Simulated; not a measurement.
# U4Si8, PBE: a self-consistent calculation at fixed positions

Program: an electronic-structure code (development build), plane waves with its own PAW datasets. The cell matches entry 1530705 of the Crystallography Open Database, at 1.008 times its volume per atom.

## Input

Lengths are in Å, energies in eV and positions fractional. Keys for the starting density, mixing and convergence are left out.

```yaml
crystal:
  lattice:
    - [0.0, 3.93279605, 0.0]
    - [1.96639802, -1.96639802, 7.09648078]
    - [-3.93279605, 0.0, 14.19296156]
  atoms:
    - { symbol: U, position: [0.0, 0.0, 0.0] }
    - { symbol: U, position: [0.5, 0.0, 0.5] }
    - { symbol: U, position: [0.125, 0.25, 0.625] }
    - { symbol: U, position: [0.625, 0.25, 0.125] }
    - { symbol: Si, position: [0.205, 0.41, 0.205] }
    - { symbol: Si, position: [0.705, 0.41, 0.705] }
    - { symbol: Si, position: [0.33, 0.66, 0.83] }
    - { symbol: Si, position: [0.83, 0.66, 0.33] }
    - { symbol: Si, position: [0.42, 0.84, 0.92] }
    - { symbol: Si, position: [0.92, 0.84, 0.42] }
    - { symbol: Si, position: [0.295, 0.59, 0.295] }
    - { symbol: Si, position: [0.795, 0.59, 0.795] }
kpoints:
  mp_grid: { grid: [5, 5, 3], shift: [0.0, 0.0, 0.5] }
magnetization:
  spin_polarized: true
scf:
  occupations: { method: fermi_dirac, width: 0.0381 }
hamiltonian:
  pseudopotentials: { kind: paw }
  xc: pbe
basis:
  ecutwfc: 420
```

## Result

- Free energy: -61451.7574 eV per cell, -5120.9798 eV per atom (its zero depends on the PAW datasets)
- Energy extrapolated to zero smearing: -61451.7232 eV per cell
- Valence electrons: 88
- k-points at the start of the run: 38 (the crystal's symmetry wasn't imposed)
- Spin: collinear
- Total spin moment of the cell: about 0.0 μB

Electrons near each atom are the smooth valence density's integral over a sphere (radii in Å: U 1.40, Si 1.40). The spheres may overlap, only waves up to 11 Å⁻¹ are summed, and the values aren't ionic charges. The spin moments are the program's own, from other spheres that don't overlap.

| Atom | Electrons | Spin moment, μB |
|---|---|---|
| U 1 | 10.93 | 1.74 |
| U 2 | 10.93 | 1.75 |
| U 3 | 10.93 | -1.74 |
| U 4 | 10.93 | -1.75 |
| Si 5 | 3.86 | 0.00 |
| Si 6 | 3.86 | 0.00 |
| Si 7 | 3.86 | 0.00 |
| Si 8 | 3.86 | 0.00 |
| Si 9 | 3.86 | 0.00 |
| Si 10 | 3.86 | 0.00 |
| Si 11 | 3.86 | 0.00 |
| Si 12 | 3.86 | 0.00 |

Long-wave Fourier components of the smooth valence density, as the integral over the cell of the density times exp(-iG·r), in electrons:

| h k l | d, Å | Re | Im |
|---|---|---|---|
| 1 0 1 | 3.790 | 8.97 | 8.97 |
| 1 -1 -1 | 3.790 | 8.97 | -8.97 |
| 0 0 2 | 3.790 | 8.97 | -8.97 |
| 0 1 0 | 3.790 | 8.97 | -8.97 |
| 0 2 4 | 3.548 | 19.5 | 0.00 |
| 1 1 3 | 3.024 | 11.6 | -11.6 |
| 1 -2 -3 | 3.024 | 11.6 | 11.6 |
| 0 1 4 | 3.024 | 11.6 | 11.6 |
| 0 2 2 | 3.024 | 11.6 | 11.6 |
| 1 1 1 | 2.589 | 18.3 | 0.00 |
| 1 -1 -3 | 2.589 | 18.3 | 0.00 |
| 1 0 3 | 2.589 | 18.3 | 0.00 |
| 1 -2 -1 | 2.589 | 18.3 | 0.00 |
| 1 2 5 | 2.302 | 7.40 | 7.40 |

This state isn't known to be the ground state. An open f shell has many self-consistent states, and a run often ends in a higher one.
